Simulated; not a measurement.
# Au2I6Cs2, PBE: a self-consistent calculation at fixed positions

Program: an electronic-structure code (development build), plane waves with its own PAW datasets. The cell is a slab in vacuum. It was generated, and needn't be a real material.

## Input

Lengths are in Å, energies in eV and positions fractional. Keys for the starting density, mixing and convergence are left out.

```yaml
crystal:
  lattice:
    - [11.614737, 0.0, 0.0]
    - [0.096116, -8.269921, 0.0]
    - [0.0, 0.0, 19.49546492]
  atoms:
    - { symbol: Au, position: [0.897581, 0.110605, 0.43599884] }
    - { symbol: Au, position: [0.395919, 0.113094, 0.43673304] }
    - { symbol: I, position: [0.895337, 0.336326, 0.53431213] }
    - { symbol: I, position: [0.119139, 0.10946, 0.43701287] }
    - { symbol: I, position: [0.393212, 0.386107, 0.55999419] }
    - { symbol: I, position: [0.670162, 0.111064, 0.44028703] }
    - { symbol: I, position: [0.395069, 0.888982, 0.53006272] }
    - { symbol: I, position: [0.893512, 0.823985, 0.56400117] }
    - { symbol: Cs, position: [0.641359, 0.607731, 0.43825757] }
    - { symbol: Cs, position: [0.140837, 0.607488, 0.43672265] }
kpoints:
  mp_grid: { grid: [2, 2, 1], shift: [0.5, 0.0, 0.0] }
magnetization:
  spin_polarized: false
scf:
  occupations: { method: fermi_dirac }
  lower_state_search: "off"
hamiltonian:
  pseudopotentials: { kind: paw }
  xc: pbe
efield:
  axis: 3
  dipole_correction: true
basis:
  ecutwfc: 420
```

## Result

- Free energy: -82721.0995 eV per cell, -8272.1099 eV per atom (its zero depends on the PAW datasets)
- Energy extrapolated to zero smearing: -82720.9905 eV per cell
- Valence electrons: 158
- k-points at the start of the run: 2
- Spin: not polarised

Electrons near each atom are the smooth valence density's integral over a sphere (radii in Å: Au 1.40, I 1.40, Cs 1.40). The spheres may overlap, only waves up to 11 Å⁻¹ are summed, and the values aren't ionic charges.

| Atom | Electrons |
|---|---|
| Au 1 | 17.82 |
| Au 2 | 17.66 |
| I 3 | 15.02 |
| I 4 | 15.10 |
| I 5 | 14.99 |
| I 6 | 15.07 |
| I 7 | 15.05 |
| I 8 | 14.99 |
| Cs 9 | 6.66 |
| Cs 10 | 6.66 |

Long-wave Fourier components of the smooth valence density, as the integral over the cell of the density times exp(-iG·r), in electrons:

| h k l | d, Å | Re | Im |
|---|---|---|---|
| 0 0 1 | 19.495 | -146 | -14.1 |
| 1 0 0 | 11.614 | 4.31 | 3.05 |
| 1 0 1 | 9.978 | -3.19 | -3.96 |
| 1 0 -1 | 9.978 | -4.03 | -1.48 |
| 0 0 2 | 9.748 | 112 | 23.9 |
| 0 1 0 | 8.270 | 39.0 | -33.4 |
| 0 1 1 | 7.613 | -49.3 | 14.4 |
| 0 1 -1 | 7.613 | -22.1 | 47.0 |
| 1 0 2 | 7.466 | 0.87 | 4.01 |
| 1 0 -2 | 7.466 | 2.63 | -0.35 |
| 1 1 0 | 6.774 | 3.17 | -0.05 |
| 1 -1 0 | 6.700 | 1.17 | 3.39 |
| 0 0 3 | 6.498 | -66.1 | -26.9 |
| 1 1 1 | 6.399 | -8.39 | -0.79 |

This state isn't known to be the ground state.
